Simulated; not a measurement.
# SrCl2, PBE: a self-consistent calculation at fixed positions

Program: an electronic-structure code (development build), plane waves with its own PAW datasets. The cell matches entry 1010899 of the Crystallography Open Database, at 0.989 times its volume per atom.

## Input

Lengths are in Å, energies in eV and positions fractional. Keys for the starting density, mixing and convergence are left out.

```yaml
crystal:
  lattice:
    - [0.0, 3.487456, 3.487456]
    - [3.487456, 0.0, 3.487456]
    - [3.487456, 3.487456, 0.0]
  atoms:
    - { symbol: Sr, position: [0.0, 0.0, 0.0] }
    - { symbol: Cl, position: [0.25, 0.25, 0.25] }
    - { symbol: Cl, position: [0.75, 0.75, 0.75] }
kpoints:
  mp_grid: { grid: [5, 5, 5], shift: [0.0, 0.0, 0.0] }
magnetization:
  spin_polarized: false
scf:
  occupations: { method: fermi_dirac }
  lower_state_search: "off"
hamiltonian:
  pseudopotentials: { kind: paw }
  xc: pbe
basis:
  ecutwfc: 420
```

## Result

- Free energy: -5710.7244 eV per cell, -1903.5748 eV per atom (its zero depends on the PAW datasets)
- Energy extrapolated to zero smearing: -5710.7244 eV per cell
- Valence electrons: 24
- k-points at the start of the run: 10
- Spin: not polarised

Electrons near each atom are the smooth valence density's integral over a sphere (radii in Å: Sr 1.40, Cl 1.28). The spheres may overlap, only waves up to 11 Å⁻¹ are summed, and the values aren't ionic charges.

| Atom | Electrons |
|---|---|
| Sr 1 | 7.97 |
| Cl 2 | 6.26 |
| Cl 3 | 6.26 |

Long-wave Fourier components of the smooth valence density, as its integral over the cell times exp(-iG·r), in electrons:

| h k l | d, Å | Re | Im |
|---|---|---|---|
| 0 0 1 | 4.027 | 6.11 | 0.00 |
| 0 1 0 | 4.027 | 6.11 | 0.00 |
| 1 0 0 | 4.027 | 6.11 | 0.00 |
| 1 1 1 | 4.027 | 6.11 | 0.00 |
| 0 1 1 | 3.487 | -3.18 | 0.00 |
| 1 0 1 | 3.487 | -3.18 | 0.00 |
| 1 1 0 | 3.487 | -3.18 | 0.00 |
| 0 1 -1 | 2.466 | 8.56 | 0.00 |
| 1 0 -1 | 2.466 | 8.56 | 0.00 |
| 1 1 2 | 2.466 | 8.56 | 0.00 |
| 1 2 1 | 2.466 | 8.56 | 0.00 |
| 1 -1 0 | 2.466 | 8.56 | 0.00 |
| 2 1 1 | 2.466 | 8.56 | 0.00 |
| 0 1 2 | 2.103 | 2.61 | 0.00 |

This state isn't known to be the ground state.
